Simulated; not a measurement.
# Pt6Yb2P2, PBEsol: a self-consistent calculation at fixed positions

Program: an electronic-structure code (development build), plane waves with its own PAW datasets. The cell is a known structure type with other elements put in, then strained and with its atoms displaced. It was generated, and needn't be a real material.

## Input

Lengths are in Å, energies in eV and positions fractional. Keys for the starting density, mixing and convergence are left out.

```yaml
crystal:
  lattice:
    - [5.751907, -0.138927, 0.100608]
    - [-0.138927, 5.411892, -0.08409]
    - [0.094939, -0.079352, 5.501365]
  atoms:
    - { symbol: Pt, position: [0.989969, 0.498826, 0.141314] }
    - { symbol: Pt, position: [0.499368, 0.999607, 0.858641] }
    - { symbol: Pt, position: [0.246609, 0.255896, 0.497743] }
    - { symbol: Pt, position: [0.262336, 0.752333, 0.49543] }
    - { symbol: Pt, position: [0.757894, 0.741639, 0.501438] }
    - { symbol: Pt, position: [0.759559, 0.251071, 0.495687] }
    - { symbol: Yb, position: [0.004607, 0.00286, 0.00505] }
    - { symbol: Yb, position: [0.501509, 0.511273, 0.998998] }
    - { symbol: P, position: [0.998264, 0.511367, 0.719488] }
    - { symbol: P, position: [0.498545, 0.001173, 0.277261] }
kpoints:
  mp_grid: { grid: [3, 4, 4], shift: [0.0, 0.0, 0.5] }
magnetization:
  spin_polarized: false
scf:
  occupations: { method: fermi_dirac, width: 0.0106 }
  lower_state_search: "off"
hamiltonian:
  pseudopotentials: { kind: paw }
  xc: pbesol
basis:
  ecutwfc: 420
```

## Result

- Free energy: -103144.4828 eV per cell, -10314.4483 eV per atom (its zero depends on the PAW datasets)
- Energy extrapolated to zero smearing: -103144.4805 eV per cell
- Valence electrons: 166
- k-points at the start of the run: 24
- Spin: not polarised

Electrons near each atom are the smooth valence density's integral over a sphere (radii in Å: Pt 1.40, Yb 1.40, P 1.39). The spheres may overlap, only waves up to 11 Å⁻¹ are summed, and the values aren't ionic charges.

| Atom | Electrons |
|---|---|
| Pt 1 | 17.25 |
| Pt 2 | 17.22 |
| Pt 3 | 17.21 |
| Pt 4 | 17.34 |
| Pt 5 | 17.21 |
| Pt 6 | 17.31 |
| Yb 7 | 22.10 |
| Yb 8 | 22.10 |
| P 9 | 5.56 |
| P 10 | 5.51 |

Long-wave Fourier components of the smooth valence density, as its integral over the cell times exp(-iG·r), in electrons:

| h k l | d, Å | Re | Im |
|---|---|---|---|
| 1 0 0 | 5.744 | 0.79 | 0.51 |
| 0 0 1 | 5.497 | -1.25 | -1.48 |
| 0 1 0 | 5.405 | -1.18 | 1.25 |
| 1 0 1 | 4.040 | -0.53 | -16.0 |
| 1 -1 0 | 4.037 | 5.47 | 0.88 |
| 0 1 -1 | 3.911 | 1.79 | -13.6 |
| 1 0 -1 | 3.906 | -1.07 | 16.0 |
| 1 1 0 | 3.844 | 5.74 | -5.16 |
| 0 1 1 | 3.800 | 0.54 | 15.3 |
| 1 -1 1 | 3.326 | 20.0 | -0.20 |
| 1 -1 -1 | 3.186 | 20.3 | -0.49 |
| 1 1 1 | 3.153 | 19.2 | -2.10 |
| 1 1 -1 | 3.147 | 20.7 | -0.04 |
| 2 0 0 | 2.872 | 14.4 | 3.70 |

This state isn't known to be the ground state.
